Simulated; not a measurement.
# Gd2Se8Cs2, r2SCAN +U: a self-consistent calculation at fixed positions

Program: an electronic-structure code (development build), plane waves with its own PAW datasets. The cell is a known structure type with other elements put in, at an estimated volume. It was generated, and needn't be a real material.

## Input

Lengths are in Å, energies in eV and positions fractional. Keys for the starting density, mixing and convergence are left out.

```yaml
crystal:
  lattice:
    - [6.60794527, 0.0, 0.0]
    - [0.0, 6.60794527, 0.0]
    - [0.0, 0.0, 9.05273087]
  atoms:
    - { symbol: Gd, position: [0.25, 0.25, 0.5] }
    - { symbol: Gd, position: [0.75, 0.75, 0.5] }
    - { symbol: Se, position: [0.60683, 0.10683, 0.30605] }
    - { symbol: Se, position: [0.39317, 0.60683, 0.30605] }
    - { symbol: Se, position: [0.89317, 0.39317, 0.30605] }
    - { symbol: Se, position: [0.10683, 0.89317, 0.30605] }
    - { symbol: Se, position: [0.60683, 0.39317, 0.69395] }
    - { symbol: Se, position: [0.39317, 0.89317, 0.69395] }
    - { symbol: Se, position: [0.89317, 0.10683, 0.69395] }
    - { symbol: Se, position: [0.10683, 0.60683, 0.69395] }
    - { symbol: Cs, position: [0.25, 0.25, 0.0] }
    - { symbol: Cs, position: [0.75, 0.75, 0.0] }
kpoints:
  mp_grid: { grid: [3, 3, 2], shift: [0.0, 0.0, 0.0] }
magnetization:
  spin_polarized: false
scf:
  occupations: { method: cold, width: 0.096 }
hamiltonian:
  pseudopotentials: { kind: paw }
  xc: r2scan
  hubbard:
    projectors: all-electron-ortho-atomic
    sites: [{ species: Gd, l: f, u_eff: 2.0 }]
basis:
  ecutwfc: 500
```

## Result

- Free energy: -73886.5670 eV per cell, -6157.2139 eV per atom (its zero depends on the PAW datasets)
- Energy extrapolated to zero smearing: -73886.5750 eV per cell
- Valence electrons: 182
- k-points at the start of the run: 10 (the crystal's symmetry wasn't imposed)
- Spin: not polarised

Electrons near each atom are the smooth valence density's integral over a sphere (radii in Å: Gd 1.40, Se 1.40, Cs 1.40). The spheres may overlap, only waves up to 11 Å⁻¹ are summed, and the values aren't ionic charges.

| Atom | Electrons |
|---|---|
| Gd 1 | 15.70 |
| Gd 2 | 15.70 |
| Se 3 | 14.86 |
| Se 4 | 14.86 |
| Se 5 | 14.86 |
| Se 6 | 14.86 |
| Se 7 | 14.86 |
| Se 8 | 14.86 |
| Se 9 | 14.86 |
| Se 10 | 14.86 |
| Cs 11 | 6.70 |
| Cs 12 | 6.70 |

Eigenvalues of the Hubbard occupation matrices (for one spin):

- Gd 1 4f: 0.00 0.00 0.01 0.74 0.99 1.00 1.00
- Gd 2 4f: 0.00 0.00 0.01 0.74 0.99 1.00 1.00

Long-wave Fourier components of the smooth valence density, as its integral over the cell times exp(-iG·r), in electrons:

| h k l | d, Å | Re | Im |
|---|---|---|---|
| 0 0 1 | 9.053 | -59.8 | 0.00 |
| 1 1 0 | 4.673 | 2.99 | 0.00 |
| 1 -1 0 | 4.673 | -2.99 | 0.00 |
| 0 0 2 | 4.526 | -43.2 | 0.00 |
| 1 1 1 | 4.152 | 2.63 | 0.00 |
| 1 1 -1 | 4.152 | 2.63 | 0.00 |
| 1 -1 1 | 4.152 | -2.63 | 0.00 |
| 1 -1 -1 | 4.152 | -2.63 | 0.00 |
| 0 2 0 | 3.304 | -8.71 | 0.00 |
| 2 0 0 | 3.304 | -8.71 | 0.00 |
| 1 1 2 | 3.251 | -56.0 | 0.00 |
| 1 1 -2 | 3.251 | -56.0 | 0.00 |
| 1 -1 2 | 3.251 | 56.0 | 0.00 |
| 1 -1 -2 | 3.251 | 56.0 | 0.00 |

This state isn't known to be the ground state.
